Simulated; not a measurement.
# Rb4Lu, a composed functional: a self-consistent calculation at fixed positions

Program: an electronic-structure code (development build), plane waves with its own PAW datasets. The cell is a known structure type with other elements put in, at an estimated volume. It was generated, and needn't be a real material.

## Input

Lengths are in Å, energies in eV and positions fractional. Keys for the starting density, mixing and convergence are left out.

```yaml
crystal:
  lattice:
    - [0.0, 0.0, 5.263642]
    - [4.221446, -4.221446, 2.631821]
    - [4.221446, 4.221446, -2.631821]
  atoms:
    - { symbol: Rb, position: [0.4, 0.8, 0.6] }
    - { symbol: Rb, position: [0.2, 0.4, 0.8] }
    - { symbol: Rb, position: [0.6, 0.2, 0.4] }
    - { symbol: Rb, position: [0.8, 0.6, 0.2] }
    - { symbol: Lu, position: [0.0, 0.0, 0.0] }
kpoints:
  mp_grid: { grid: [3, 2, 2], shift: [0, 0, 0] }
magnetization:
  spin_polarized: false
scf:
  occupations: { method: fermi_dirac, width: 0.0121 }
hamiltonian:
  pseudopotentials: { kind: paw }
  xc:
    exchange: pbe
    correlation: pbe
    exx: [{ coeff: 0.178, omega: 0.717 }, { coeff: 0.115 }]
basis:
  ecutwfc: 420
```

## Result

The hybrid ran on the mesh above. Its free energy and density were then corrected to a 4×3×3 mesh, by adding the change that a PBE run showed between the two meshes.

- Free energy: -27801.5599 eV per cell, -5560.3120 eV per atom (its zero depends on the PAW datasets)
- Valence electrons: 61
- k-points at the start of the run: 8
- Spin: not polarised

Electrons near each atom are the smooth valence density's integral over a sphere (radii in Å: Rb 1.40, Lu 1.40). The spheres may overlap, only waves up to 11 Å⁻¹ are summed, and the values aren't ionic charges.

| Atom | Electrons |
|---|---|
| Rb 1 | 7.52 |
| Rb 2 | 7.52 |
| Rb 3 | 7.52 |
| Rb 4 | 7.52 |
| Lu 5 | 22.72 |

Long-wave Fourier components of the smooth valence density, as its integral over the cell times exp(-iG·r), in electrons:

| h k l | d, Å | Re | Im |
|---|---|---|---|
| 0 0 1 | 5.970 | 15.2 | 0.00 |
| 0 1 0 | 5.970 | 15.2 | 0.00 |
| 1 0 0 | 4.467 | 14.4 | 0.00 |
| 1 0 -1 | 4.467 | 14.4 | 0.00 |
| 1 1 0 | 4.467 | 14.4 | 0.00 |
| 1 1 -1 | 4.467 | 14.4 | 0.00 |
| 0 1 1 | 4.221 | 14.3 | 0.00 |
| 0 1 -1 | 4.221 | 14.3 | 0.00 |
| 1 0 1 | 3.068 | 34.1 | 0.00 |
| 1 0 -2 | 3.068 | 12.9 | 0.00 |
| 1 1 1 | 3.068 | 12.9 | 0.00 |
| 1 1 -2 | 3.068 | 34.2 | 0.00 |
| 1 2 0 | 3.068 | 34.1 | 0.00 |
| 1 2 -1 | 3.068 | 12.9 | 0.00 |

This state isn't known to be the ground state.
